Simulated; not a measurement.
# NiCr, PBE: a self-consistent calculation at fixed positions

Program: an electronic-structure code (development build), plane waves with its own PAW datasets. The cell is a known structure type with other elements put in, at an estimated volume, with no exact symmetry. It was generated, and needn't be a real material.

## Input

Lengths are in Å, energies in eV and positions fractional. Keys for the starting density, mixing and convergence are left out.

```yaml
crystal:
  lattice:
    - [2.93621743, -0.0948382, -0.04729849]
    - [0.05602422, 2.92311694, 0.04291242]
    - [-0.01077073, 0.06253641, 2.88382969]
  atoms:
    - { symbol: Ni, position: [0.004942217, 0.008874973, 0.002451616], spin: 1.75, spin_axis: [0.50173, -0.861, -0.08333] }
    - { symbol: Cr, position: [0.473182589, 0.508916022, 0.480056207], spin: 2.63, spin_axis: [0.03845, 0.67448, -0.73729] }
kpoints:
  mp_grid: { grid: [6, 6, 6], shift: [0.5, 0.0, 0.0] }
magnetization:
  noncollinear: true
  spin_orbit: false
scf:
  occupations: { method: fermi_dirac, width: 0.0254 }
hamiltonian:
  pseudopotentials: { kind: paw }
  xc: pbe
basis:
  ecutwfc: 420
```

## Result

The moments were held by a constraint that the input above leaves out: spin_locking {"lock_directions": true}.

- Free energy: -9216.8326 eV per cell, -4608.4163 eV per atom (its zero depends on the PAW datasets)
- Energy extrapolated to zero smearing: -9216.8306 eV per cell
- Valence electrons: 32
- k-points at the start of the run: 108
- Spin: spinor wavefunctions
- Total spin moment of the cell: about (0.1, 1.7, -1.9) μB

Electrons near each atom are the smooth valence density's integral over a sphere (radii in Å: Ni 1.38, Cr 1.40). The spheres may overlap, only waves up to 11 Å⁻¹ are summed, and the values aren't ionic charges. The spin moments are the program's own, under a smooth weight round each atom that overlaps its neighbours', so an atom can show some of a neighbour's spin and they needn't add up to the total.

| Atom | Electrons | Spin moment (x, y, z), μB |
|---|---|---|
| Ni 1 | 17.90 | 0.00, 0.07, -0.08 |
| Cr 2 | 13.52 | 0.09, 1.52, -1.66 |

Long-wave Fourier components of the smooth valence density, as its integral over the cell times exp(-iG·r), in electrons:

| h k l | d, Å | Re | Im |
|---|---|---|---|
| 1 0 0 | 2.937 | 4.37 | -1.98 |
| 0 1 0 | 2.922 | 4.24 | -0.23 |
| 0 0 1 | 2.882 | 4.31 | -1.36 |
| 0 1 1 | 2.090 | 17.7 | -0.29 |
| 1 -1 0 | 2.085 | 17.5 | 1.79 |
| 1 0 -1 | 2.078 | 17.6 | 0.13 |
| 1 1 0 | 2.058 | 17.4 | -0.17 |
| 1 0 1 | 2.037 | 17.0 | 1.45 |
| 0 1 -1 | 2.016 | 17.0 | -1.62 |
| 1 -1 -1 | 1.722 | 3.56 | -0.18 |
| 1 1 1 | 1.684 | 3.61 | -2.16 |
| 1 1 -1 | 1.666 | 3.46 | -0.56 |
| 1 -1 1 | 1.658 | 3.79 | -1.71 |
| 2 0 0 | 1.469 | 11.7 | 0.95 |
